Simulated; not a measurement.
# La4Ga7Si, PBE: a self-consistent calculation at fixed positions

Program: an electronic-structure code (development build), plane waves with its own PAW datasets. The cell is a crystal's, with a point defect. It was generated, and needn't be a real material.

## Input

Lengths are in Å, energies in eV and positions fractional. Keys for the starting density, mixing and convergence are left out.

```yaml
crystal:
  lattice:
    - [8.435732, -0.077186, 0.246665]
    - [-4.284711, 7.567374, -0.110638]
    - [0.12665, 0.007526, 4.468727]
  atoms:
    - { symbol: La, position: [0.003221, 0.010363, 0.990074] }
    - { symbol: La, position: [0.975049, 0.499273, 0.998226] }
    - { symbol: La, position: [0.496748, 0.016157, 0.00401] }
    - { symbol: La, position: [0.511802, 0.513507, 0.979073] }
    - { symbol: Ga, position: [0.35388, 0.180198, 0.513287] }
    - { symbol: Ga, position: [0.30095, 0.639375, 0.542758] }
    - { symbol: Ga, position: [0.846747, 0.166147, 0.470939] }
    - { symbol: Ga, position: [0.841008, 0.646015, 0.487096] }
    - { symbol: Ga, position: [0.155775, 0.331896, 0.487239] }
    - { symbol: Si, position: [0.181238, 0.860562, 0.485983] }
    - { symbol: Ga, position: [0.666622, 0.301069, 0.526807] }
    - { symbol: Ga, position: [0.66873, 0.820201, 0.541692] }
kpoints:
  mp_grid: { grid: [3, 3, 4], shift: [0.5, 0.5, 0.5] }
magnetization:
  spin_polarized: false
scf:
  occupations: { method: fermi_dirac }
  lower_state_search: "off"
hamiltonian:
  pseudopotentials: { kind: paw }
  xc: pbe
basis:
  ecutwfc: 420
```

## Result

- Free energy: -52124.4307 eV per cell, -4343.7026 eV per atom (its zero depends on the PAW datasets)
- Energy extrapolated to zero smearing: -52124.3336 eV per cell
- Valence electrons: 139
- k-points at the start of the run: 18
- Spin: not polarised

Electrons near each atom are the smooth valence density's integral over a sphere (radii in Å: La 1.40, Ga 1.40, Si 1.40). The spheres may overlap, only waves up to 11 Å⁻¹ are summed, and the values aren't ionic charges.

| Atom | Electrons |
|---|---|
| La 1 | 8.17 |
| La 2 | 8.21 |
| La 3 | 8.22 |
| La 4 | 8.18 |
| Ga 5 | 12.30 |
| Ga 6 | 12.11 |
| Ga 7 | 12.33 |
| Ga 8 | 12.19 |
| Ga 9 | 12.31 |
| Si 10 | 3.32 |
| Ga 11 | 12.36 |
| Ga 12 | 12.10 |

Long-wave Fourier components of the smooth valence density, as its integral over the cell times exp(-iG·r), in electrons:

| h k l | d, Å | Re | Im |
|---|---|---|---|
| 0 1 0 | 7.528 | -6.43 | -11.9 |
| 1 -1 0 | 7.409 | 1.34 | 5.82 |
| 1 0 0 | 7.295 | -1.62 | 8.77 |
| 0 0 1 | 4.463 | -50.2 | 5.72 |
| 1 -2 0 | 4.346 | 8.09 | -4.51 |
| 1 1 0 | 4.277 | -9.29 | 2.39 |
| 2 -1 0 | 4.212 | 8.24 | 3.70 |
| 1 -1 1 | 3.908 | -2.47 | -7.33 |
| 1 0 1 | 3.898 | 2.20 | -11.3 |
| 0 1 1 | 3.846 | 2.25 | 8.35 |
| 0 1 -1 | 3.832 | 9.63 | 11.4 |
| 0 2 0 | 3.764 | -14.5 | -14.8 |
| 1 -1 -1 | 3.744 | -0.54 | -8.76 |
| 1 0 -1 | 3.722 | 0.66 | 0.13 |

This state isn't known to be the ground state.
